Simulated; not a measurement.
# Rb6Sn6, a composed functional: a self-consistent calculation at fixed positions

Program: an electronic-structure code (development build), plane waves with its own PAW datasets. The cell is a slab in vacuum. It was generated, and needn't be a real material.

## Input

Lengths are in Å, energies in eV and positions fractional. Keys for the starting density, mixing and convergence are left out.

```yaml
crystal:
  lattice:
    - [4.3063, 0.0, 0.0]
    - [-2.097906, 3.701644, 0.0]
    - [0.0, 0.0, 36.87908033]
  atoms:
    - { symbol: Rb, position: [0.236283, 0.732583, 0.28207834] }
    - { symbol: Rb, position: [0.571447, 0.38946, 0.38052975] }
    - { symbol: Rb, position: [0.929724, 0.001733, 0.47350034] }
    - { symbol: Rb, position: [0.244883, 0.66174, 0.57897505] }
    - { symbol: Rb, position: [0.563464, 0.321945, 0.66999912] }
    - { symbol: Rb, position: [0.922517, 0.997404, 0.76951703] }
    - { symbol: Sn, position: [0.575114, 0.383341, 0.23048297] }
    - { symbol: Sn, position: [0.904239, 0.063244, 0.33018471] }
    - { symbol: Sn, position: [0.254398, 0.721595, 0.42735382] }
    - { symbol: Sn, position: [0.551033, 0.322696, 0.5211698] }
    - { symbol: Sn, position: [0.939209, 0.028343, 0.62474772] }
    - { symbol: Sn, position: [0.222048, 0.6544, 0.71566877] }
kpoints:
  mp_grid: { grid: [5, 5, 1], shift: [0.0, 0.0, 0.0] }
magnetization:
  spin_polarized: false
scf:
  occupations: { method: fermi_dirac, width: 0.1276 }
  lower_state_search: "off"
hamiltonian:
  pseudopotentials: { kind: paw }
  xc:
    exchange: { pbe: { weight: 1.0, kappa: 1.152, mu: 0.1279 } }
    correlation: pbesol
efield:
  axis: 3
  dipole_correction: true
basis:
  ecutwfc: 420
```

## Result

- Free energy: -55046.0476 eV per cell, -4587.1706 eV per atom (its zero depends on the PAW datasets)
- Energy extrapolated to zero smearing: -55045.5768 eV per cell
- Valence electrons: 138
- k-points at the start of the run: 13
- Spin: not polarised

Electrons near each atom are the smooth valence density's integral over a sphere (radii in Å: Rb 1.40, Sn 1.40). The spheres may overlap, only waves up to 11 Å⁻¹ are summed, and the values aren't ionic charges.

| Atom | Electrons |
|---|---|
| Rb 1 | 7.64 |
| Rb 2 | 7.67 |
| Rb 3 | 7.70 |
| Rb 4 | 7.64 |
| Rb 5 | 7.71 |
| Rb 6 | 7.54 |
| Sn 7 | 12.04 |
| Sn 8 | 12.26 |
| Sn 9 | 12.29 |
| Sn 10 | 12.21 |
| Sn 11 | 12.31 |
| Sn 12 | 12.29 |

Long-wave Fourier components of the smooth valence density, as its integral over the cell times exp(-iG·r), in electrons:

| h k l | d, Å | Re | Im |
|---|---|---|---|
| 0 0 1 | 36.879 | -72.5 | -2.25 |
| 0 0 2 | 18.439 | -19.0 | -1.58 |
| 0 0 3 | 12.293 | 18.6 | 0.49 |
| 0 0 4 | 9.220 | 13.7 | 6.71 |
| 0 0 5 | 7.376 | -3.50 | -5.20 |
| 0 0 6 | 6.146 | -8.49 | -1.64 |
| 0 0 7 | 5.268 | -5.50 | -2.02 |
| 0 0 8 | 4.610 | 6.71 | 6.21 |
| 0 0 9 | 4.098 | 5.36 | 7.60 |
| 1 0 0 | 3.746 | 1.13 | -4.20 |
| 1 0 1 | 3.727 | 5.49 | 14.9 |
| 1 0 -1 | 3.727 | -7.05 | -6.61 |
| 0 1 0 | 3.702 | 0.72 | -1.40 |
| 1 -1 0 | 3.698 | 1.88 | -1.83 |

This state isn't known to be the ground state.
